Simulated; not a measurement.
# TaSe2Pb, B3LYP: a self-consistent calculation at fixed positions

Program: an electronic-structure code (development build), plane waves with its own PAW datasets. The cell matches entry 1537921 of the Crystallography Open Database, at 0.993 times its volume per atom.

## Input

Lengths are in Å, energies in eV and positions fractional. Keys for the starting density, mixing and convergence are left out.

```yaml
crystal:
  lattice:
    - [3.431928, 0.0, 0.0]
    - [-1.715964, 2.972139, 0.0]
    - [0.0, 0.0, 9.32806]
  atoms:
    - { symbol: Ta, position: [0.3333, 0.6667, 0.5] }
    - { symbol: Se, position: [0.0, 0.0, 0.31] }
    - { symbol: Se, position: [0.0, 0.0, 0.69] }
    - { symbol: Pb, position: [0.0, 0.0, 0.0] }
kpoints:
  mp_grid: { grid: [4, 4, 1], shift: [0, 0, 0] }
magnetization:
  spin_polarized: false
scf:
  occupations: { method: fermi_dirac, width: 0.0338 }
hamiltonian:
  pseudopotentials: { kind: paw }
  xc: b3lyp
basis:
  ecutwfc: 420
```

## Result

The hybrid ran on the mesh above. Its free energy and density were then corrected to a 6×6×2 mesh, by adding the change that a BLYP run showed between the two meshes.

- Free energy: -32827.0127 eV per cell, -8206.7532 eV per atom (its zero depends on the PAW datasets)
- Valence electrons: 59
- k-points at the start of the run: 7
- Spin: not polarised

Electrons near each atom are the smooth valence density's integral over a sphere (radii in Å: Ta 1.40, Se 1.40, Pb 1.40). The spheres may overlap, only waves up to 11 Å⁻¹ are summed, and the values aren't ionic charges.

| Atom | Electrons |
|---|---|
| Ta 1 | 11.11 |
| Se 2 | 15.20 |
| Se 3 | 15.20 |
| Pb 4 | 11.99 |

Long-wave Fourier components of the smooth valence density, as its integral over the cell times exp(-iG·r), in electrons:

| h k l | d, Å | Re | Im |
|---|---|---|---|
| 0 0 1 | 9.328 | -10.3 | 0.00 |
| 0 0 2 | 4.664 | 0.31 | 0.00 |
| 0 0 3 | 3.109 | 21.4 | 0.00 |
| 1 0 0 | 2.972 | 25.8 | -5.57 |
| 0 1 0 | 2.972 | 25.8 | 5.57 |
| 1 -1 0 | 2.972 | 25.8 | 5.57 |
| 1 0 1 | 2.832 | 2.30 | 5.21 |
| 1 0 -1 | 2.832 | 2.30 | 5.21 |
| 0 1 1 | 2.832 | 2.30 | -5.21 |
| 0 1 -1 | 2.832 | 2.30 | -5.21 |
| 1 -1 1 | 2.832 | 2.31 | -5.21 |
| 1 -1 -1 | 2.832 | 2.31 | -5.21 |
| 0 1 2 | 2.506 | -10.5 | 4.37 |
| 0 1 -2 | 2.506 | -10.5 | 4.37 |

This state isn't known to be the ground state.
